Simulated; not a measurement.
# KGaAg2S4, r2SCAN: a self-consistent calculation at fixed positions

Program: an electronic-structure code (development build), plane waves with its own PAW datasets. The cell is a known structure type with other elements put in, at an estimated volume. It was generated, and needn't be a real material.

## Input

Lengths are in Å, energies in eV and positions fractional. Keys for the starting density, mixing and convergence are left out.

```yaml
crystal:
  lattice:
    - [0.0, 5.988327, 0.0]
    - [5.988327, 0.0, 0.0]
    - [2.994163, 2.994163, -5.717079]
  atoms:
    - { symbol: K, position: [0.0, 0.0, 0.0] }
    - { symbol: Ga, position: [0.5, 0.5, 0.0] }
    - { symbol: Ag, position: [0.25, 0.75, 0.5] }
    - { symbol: Ag, position: [0.75, 0.25, 0.5] }
    - { symbol: S, position: [0.377, 0.377, 0.736] }
    - { symbol: S, position: [0.623, 0.113, 0.264] }
    - { symbol: S, position: [0.887, 0.887, 0.736] }
    - { symbol: S, position: [0.113, 0.623, 0.264] }
kpoints:
  mp_grid: { grid: [4, 4, 3], shift: [0.5, 0.5, 0.5] }
magnetization:
  spin_polarized: false
scf:
  occupations: { method: methfessel_paxton, width: 0.1345 }
  lower_state_search: "off"
hamiltonian:
  pseudopotentials: { kind: paw }
  xc: r2scan
basis:
  ecutwfc: 500
```

## Result

- Free energy: -24163.9427 eV per cell, -3020.4928 eV per atom (its zero depends on the PAW datasets)
- Energy extrapolated to zero smearing: -24163.9394 eV per cell
- Valence electrons: 84
- k-points at the start of the run: 16
- Spin: not polarised

Electrons near each atom are the smooth valence density's integral over a sphere (radii in Å: K 1.40, Ga 1.40, Ag 1.40, S 1.32). The spheres may overlap, only waves up to 11 Å⁻¹ are summed, and the values aren't ionic charges.

| Atom | Electrons |
|---|---|
| K 1 | 8.18 |
| Ga 2 | 11.57 |
| Ag 3 | 18.02 |
| Ag 4 | 18.02 |
| S 5 | 5.24 |
| S 6 | 5.24 |
| S 7 | 5.24 |
| S 8 | 5.24 |

Long-wave Fourier components of the smooth valence density, as its integral over the cell times exp(-iG·r), in electrons:

| h k l | d, Å | Re | Im |
|---|---|---|---|
| 0 0 1 | 5.717 | -16.4 | 0.00 |
| 0 1 0 | 5.305 | -3.57 | 0.00 |
| 1 0 0 | 5.305 | -3.57 | 0.00 |
| 0 1 1 | 5.305 | -3.57 | 0.00 |
| 1 0 1 | 5.305 | -3.57 | 0.00 |
| 1 1 1 | 4.234 | -13.5 | 0.00 |
| 1 -1 0 | 4.234 | -13.5 | 0.00 |
| 1 1 0 | 3.403 | 42.4 | 12.7 |
| 1 1 2 | 3.403 | 42.4 | -12.7 |
| 1 -1 1 | 3.403 | 42.4 | 12.7 |
| 1 -1 -1 | 3.403 | 42.4 | -12.7 |
| 0 1 2 | 3.215 | -4.11 | 0.00 |
| 0 1 -1 | 3.215 | -4.11 | 0.00 |
| 1 0 2 | 3.215 | -4.11 | 0.00 |

This state isn't known to be the ground state.
